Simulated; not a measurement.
# SrNiO3, PBE0: a self-consistent calculation at fixed positions

Program: an electronic-structure code (development build), plane waves with its own PAW datasets. The cell is a known structure type with other elements put in, at an estimated volume. It was generated, and needn't be a real material.

## Input

Lengths are in Å, energies in eV and positions fractional. Keys for the starting density, mixing and convergence are left out.

```yaml
crystal:
  lattice:
    - [3.79812852, 0.0, 0.0]
    - [0.00960833, 3.79811861, 0.0]
    - [0.00960833, 0.0095895, 3.79809977]
  atoms:
    - { symbol: Sr, position: [0.0, 0.0, 0.0], spin: 0.0 }
    - { symbol: Ni, position: [0.487, 0.487, 0.487], spin: 2.0 }
    - { symbol: O, position: [0.5092, 0.5092, 0.0189], spin: 0.0 }
    - { symbol: O, position: [0.0189, 0.5092, 0.5092], spin: 0.0 }
    - { symbol: O, position: [0.5092, 0.0189, 0.5092], spin: 0.0 }
kpoints:
  mp_grid: { grid: [5, 5, 5], shift: [0, 0, 0] }
magnetization:
  spin_polarized: true
scf:
  occupations: { method: fermi_dirac }
hamiltonian:
  pseudopotentials: { kind: paw }
  xc: pbe0
basis:
  ecutwfc: 420
```

## Result

- Free energy: -11086.1060 eV per cell, -2217.2212 eV per atom (its zero depends on the PAW datasets)
- Energy extrapolated to zero smearing: -11086.1046 eV per cell
- Valence electrons: 46
- k-points at the start of the run: 19
- Spin: collinear
- Total spin moment of the cell: about 0.0 μB

Electrons near each atom are the smooth valence density's integral over a sphere (radii in Å: Sr 1.40, Ni 1.38, O 0.95). The spheres may overlap, only waves up to 11 Å⁻¹ are summed, and the values aren't ionic charges. The spin moments are the program's own, from other spheres that don't overlap.

| Atom | Electrons | Spin moment, μB |
|---|---|---|
| Sr 1 | 8.09 | 0.00 |
| Ni 2 | 18.90 | 0.65 |
| O 3 | 5.70 | -0.21 |
| O 4 | 5.70 | -0.21 |
| O 5 | 5.70 | -0.21 |

Long-wave Fourier components of the smooth valence density, as its integral over the cell times exp(-iG·r), in electrons:

| h k l | d, Å | Re | Im |
|---|---|---|---|
| 0 0 1 | 3.798 | -13.7 | -1.22 |
| 0 1 0 | 3.798 | -13.7 | -1.22 |
| 1 0 0 | 3.798 | -13.7 | -1.22 |
| 0 1 1 | 2.689 | 12.4 | 3.09 |
| 1 0 1 | 2.689 | 12.4 | 3.09 |
| 1 1 0 | 2.689 | 12.4 | 3.09 |
| 0 1 -1 | 2.682 | 12.4 | 0.00 |
| 1 0 -1 | 2.682 | 12.4 | 0.00 |
| 1 -1 0 | 2.682 | 12.4 | 0.00 |
| 1 1 1 | 2.198 | 1.92 | -5.16 |
| 1 1 -1 | 2.191 | 1.88 | -1.74 |
| 1 -1 1 | 2.191 | 1.88 | -1.74 |
| 1 -1 -1 | 2.191 | 1.88 | 1.74 |
| 0 0 2 | 1.899 | 20.0 | 0.32 |

This state isn't known to be the ground state.
